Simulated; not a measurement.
# Hf, a composed functional: a self-consistent calculation at fixed positions

Program: an electronic-structure code (development build), plane waves with its own PAW datasets. The cell is a known structure type with other elements put in, at an estimated volume. It was generated, and needn't be a real material.

## Input

Lengths are in Å, energies in eV and positions fractional. Keys for the starting density, mixing and convergence are left out.

```yaml
crystal:
  lattice:
    - [-2.18389, 2.18389, 2.18389]
    - [2.18389, -2.18389, 2.18389]
    - [2.18389, 2.18389, -2.18389]
  atoms:
    - { symbol: Hf, position: [0.0, 0.0, 0.0] }
kpoints:
  mp_grid: { grid: [4, 4, 4], shift: [0, 0, 0] }
magnetization:
  spin_polarized: false
scf:
  occupations: { method: gaussian, width: 0.0357 }
hamiltonian:
  pseudopotentials: { kind: paw }
  xc:
    exchange: hjs_pbesol
    correlation: pbesol
    exx: { coeff: 0.22, omega: 0.218 }
basis:
  ecutwfc: 420
```

## Result

The hybrid ran on the mesh above. Its free energy and density were then corrected to a 6×6×6 mesh, by adding the change that a PBEsol run showed between the two meshes.

- Free energy: -15623.8097 eV per cell, -15623.8097 eV per atom (its zero depends on the PAW datasets)
- Valence electrons: 26
- k-points at the start of the run: 8
- Spin: not polarised

Electrons near each atom are the smooth valence density's integral over a sphere (radii in Å: Hf 1.40). The spheres may overlap, only waves up to 11 Å⁻¹ are summed, and the values aren't ionic charges.

| Atom | Electrons |
|---|---|
| Hf 1 | 23.33 |

Long-wave Fourier components of the smooth valence density, as its integral over the cell times exp(-iG·r), in electrons:

| h k l | d, Å | Re | Im |
|---|---|---|---|
| 0 0 1 | 3.088 | 17.4 | 0.00 |
| 0 1 0 | 3.088 | 17.4 | 0.00 |
| 0 1 -1 | 3.088 | 17.4 | 0.00 |
| 1 0 0 | 3.088 | 17.4 | 0.00 |
| 1 0 -1 | 3.088 | 17.4 | 0.00 |
| 1 -1 0 | 3.088 | 17.4 | 0.00 |
| 1 1 -1 | 2.184 | 13.4 | 0.00 |
| 1 -1 1 | 2.184 | 13.4 | 0.00 |
| 1 -1 -1 | 2.184 | 13.4 | 0.00 |
| 0 1 1 | 1.783 | 10.6 | 0.00 |
| 0 1 -2 | 1.783 | 10.6 | 0.00 |
| 1 0 1 | 1.783 | 10.6 | 0.00 |
| 1 0 -2 | 1.783 | 10.6 | 0.00 |
| 1 -2 0 | 1.783 | 10.6 | 0.00 |

This state isn't known to be the ground state.
